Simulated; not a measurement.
# YV2O8K3, a composed functional: a self-consistent calculation at fixed positions

Program: an electronic-structure code (development build), plane waves with its own PAW datasets. The cell is strained, with displaced atoms. It was generated, and needn't be a real material.

## Input

Lengths are in Å, energies in eV and positions fractional. Keys for the starting density, mixing and convergence are left out.

```yaml
crystal:
  lattice:
    - [5.90582173, 0.03096268, 0.02721546]
    - [-2.92609639, 5.11650202, -0.04399023]
    - [0.03525961, -0.04545216, 7.53923899]
  atoms:
    - { symbol: "Y", position: [0.00034577, 0.99897171, 0.49820037] }
    - { symbol: V, position: [0.66242474, 0.33610641, 0.74970129] }
    - { symbol: V, position: [0.3368649, 0.66998389, 0.25567827] }
    - { symbol: O, position: [0.6680266, 0.33341673, 0.95977609] }
    - { symbol: O, position: [0.3311062, 0.66246426, 0.03916812] }
    - { symbol: O, position: [0.35202596, 0.17876224, 0.67453333] }
    - { symbol: O, position: [0.82796091, 0.18574786, 0.67162681] }
    - { symbol: O, position: [0.82577222, 0.6481739, 0.67359729] }
    - { symbol: O, position: [0.17549464, 0.35186153, 0.32972522] }
    - { symbol: O, position: [0.18298257, 0.82913846, 0.33002749] }
    - { symbol: O, position: [0.6527749, 0.8269672, 0.32887116] }
    - { symbol: K, position: [0.66750176, 0.33164378, 0.29422287] }
    - { symbol: K, position: [0.33633892, 0.67019095, 0.70915861] }
    - { symbol: K, position: [0.00198277, 0.00512052, 0.9997727] }
kpoints:
  mp_grid: { grid: [4, 4, 3], shift: [0.5, 0.5, 0.0] }
magnetization:
  spin_polarized: false
scf:
  occupations: { method: fermi_dirac, width: 0.0186 }
  lower_state_search: "off"
hamiltonian:
  pseudopotentials: { kind: paw }
  xc: { exchange: { rpw86: 0.58, b88: 0.42 }, correlation: pbe }
basis:
  ecutwfc: 420
```

## Result

- Free energy: -18968.7560 eV per cell, -1354.9111 eV per atom (its zero depends on the PAW datasets)
- Energy extrapolated to zero smearing: -18968.7560 eV per cell
- Valence electrons: 112
- k-points at the start of the run: 24
- Spin: not polarised

Electrons near each atom are the smooth valence density's integral over a sphere (radii in Å: Y 1.40, V 1.40, O 0.95, K 1.40). The spheres may overlap, only waves up to 11 Å⁻¹ are summed, and the values aren't ionic charges.

| Atom | Electrons |
|---|---|
| Y 1 | 9.11 |
| V 2 | 15.48 |
| V 3 | 15.18 |
| O 4 | 5.80 |
| O 5 | 5.73 |
| O 6 | 5.77 |
| O 7 | 5.76 |
| O 8 | 5.76 |
| O 9 | 5.74 |
| O 10 | 5.79 |
| O 11 | 5.76 |
| K 12 | 7.86 |
| K 13 | 7.87 |
| K 14 | 7.80 |

Long-wave Fourier components of the smooth valence density, as its integral over the cell times exp(-iG·r), in electrons:

| h k l | d, Å | Re | Im |
|---|---|---|---|
| 0 0 1 | 7.539 | -11.3 | 0.17 |
| 1 0 0 | 5.142 | -5.20 | -0.14 |
| 0 1 0 | 5.131 | -4.94 | -0.35 |
| 1 -1 0 | 5.095 | -4.70 | -0.12 |
| 0 1 -1 | 4.266 | -23.5 | 0.48 |
| 1 0 1 | 4.252 | -23.1 | 0.08 |
| 1 -1 1 | 4.249 | 13.0 | 0.19 |
| 1 0 -1 | 4.244 | 12.1 | 0.20 |
| 0 1 1 | 4.218 | 12.2 | -1.28 |
| 1 -1 -1 | 4.194 | -23.6 | -0.27 |
| 0 0 2 | 3.769 | -24.6 | 1.35 |
| 0 1 -2 | 3.055 | 17.2 | -0.42 |
| 1 -1 2 | 3.051 | 17.6 | 0.26 |
| 1 0 2 | 3.043 | 17.8 | -0.50 |

This state isn't known to be the ground state.
